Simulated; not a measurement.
# H4C4BSc2, PBEsol: a self-consistent calculation at fixed positions

Program: an electronic-structure code (development build), plane waves with its own PAW datasets. The cell is a stack of two films. It was generated, and needn't be a real material.

## Input

Lengths are in Å, energies in eV and positions fractional. Keys for the starting density, mixing and convergence are left out.

```yaml
crystal:
  lattice:
    - [3.155397, -0.0447, 5.5e-05]
    - [0.779879, -2.958983, 0.034219]
    - [0.000187, -0.123297, 10.840401]
  atoms:
    - { symbol: H, position: [0.439308, 0.724919, 0.139321] }
    - { symbol: H, position: [0.778787, 0.06758, 0.32063] }
    - { symbol: H, position: [0.749692, 0.074052, 0.052506] }
    - { symbol: H, position: [0.080018, 0.385837, 0.228208] }
    - { symbol: C, position: [0.061652, 0.413828, 0.094722] }
    - { symbol: C, position: [0.435912, 0.721323, 0.274446] }
    - { symbol: B, position: [0.682344, 0.470907, 0.675511] }
    - { symbol: Sc, position: [0.177174, 0.959637, 0.862892] }
    - { symbol: Sc, position: [0.184883, 0.9787, 0.488762] }
    - { symbol: C, position: [0.672923, 0.474012, 0.509256] }
    - { symbol: C, position: [0.691249, 0.483925, 0.853304] }
kpoints:
  mp_grid: { grid: [6, 6, 2], shift: [0.5, 0.0, 0.0] }
magnetization:
  spin_polarized: false
scf:
  occupations: { method: fermi_dirac }
  lower_state_search: "off"
hamiltonian:
  pseudopotentials: { kind: paw }
  xc: pbesol
basis:
  ecutwfc: 420
```

## Result

- Free energy: -5409.7648 eV per cell, -491.7968 eV per atom (its zero depends on the PAW datasets)
- Energy extrapolated to zero smearing: -5409.6956 eV per cell
- Valence electrons: 45
- k-points at the start of the run: 36
- Spin: not polarised

Electrons near each atom are the smooth valence density's integral over a sphere (radii in Å: H 0.66, C 1.06, B 1.15, Sc 1.40). The spheres may overlap, only waves up to 11 Å⁻¹ are summed, and the values aren't ionic charges.

| Atom | Electrons |
|---|---|
| H 1 | 0.56 |
| H 2 | 0.51 |
| H 3 | 0.50 |
| H 4 | 0.57 |
| C 5 | 3.24 |
| C 6 | 3.24 |
| B 7 | 2.45 |
| Sc 8 | 10.39 |
| Sc 9 | 10.41 |
| C 10 | 3.96 |
| C 11 | 3.92 |

Long-wave Fourier components of the smooth valence density, as its integral over the cell times exp(-iG·r), in electrons:

| h k l | d, Å | Re | Im |
|---|---|---|---|
| 0 0 1 | 10.838 | -2.58 | 4.19 |
| 0 0 2 | 5.419 | 5.94 | 8.25 |
| 0 0 3 | 3.613 | -16.5 | 3.30 |
| 1 0 0 | 3.040 | 2.93 | -7.05 |
| 0 1 0 | 2.947 | 4.63 | 2.27 |
| 1 0 -1 | 2.931 | 1.79 | -0.98 |
| 1 0 1 | 2.922 | 1.79 | 1.83 |
| 0 1 1 | 2.861 | -1.64 | 1.74 |
| 0 1 -1 | 2.827 | -2.60 | -2.89 |
| 0 0 4 | 2.710 | 0.09 | -3.83 |
| 1 0 -2 | 2.658 | -0.81 | -3.54 |
| 1 0 2 | 2.644 | 7.21 | -2.02 |
| 0 1 2 | 2.614 | 1.34 | 5.19 |
| 0 1 -2 | 2.564 | 6.24 | -8.14 |

This state isn't known to be the ground state.
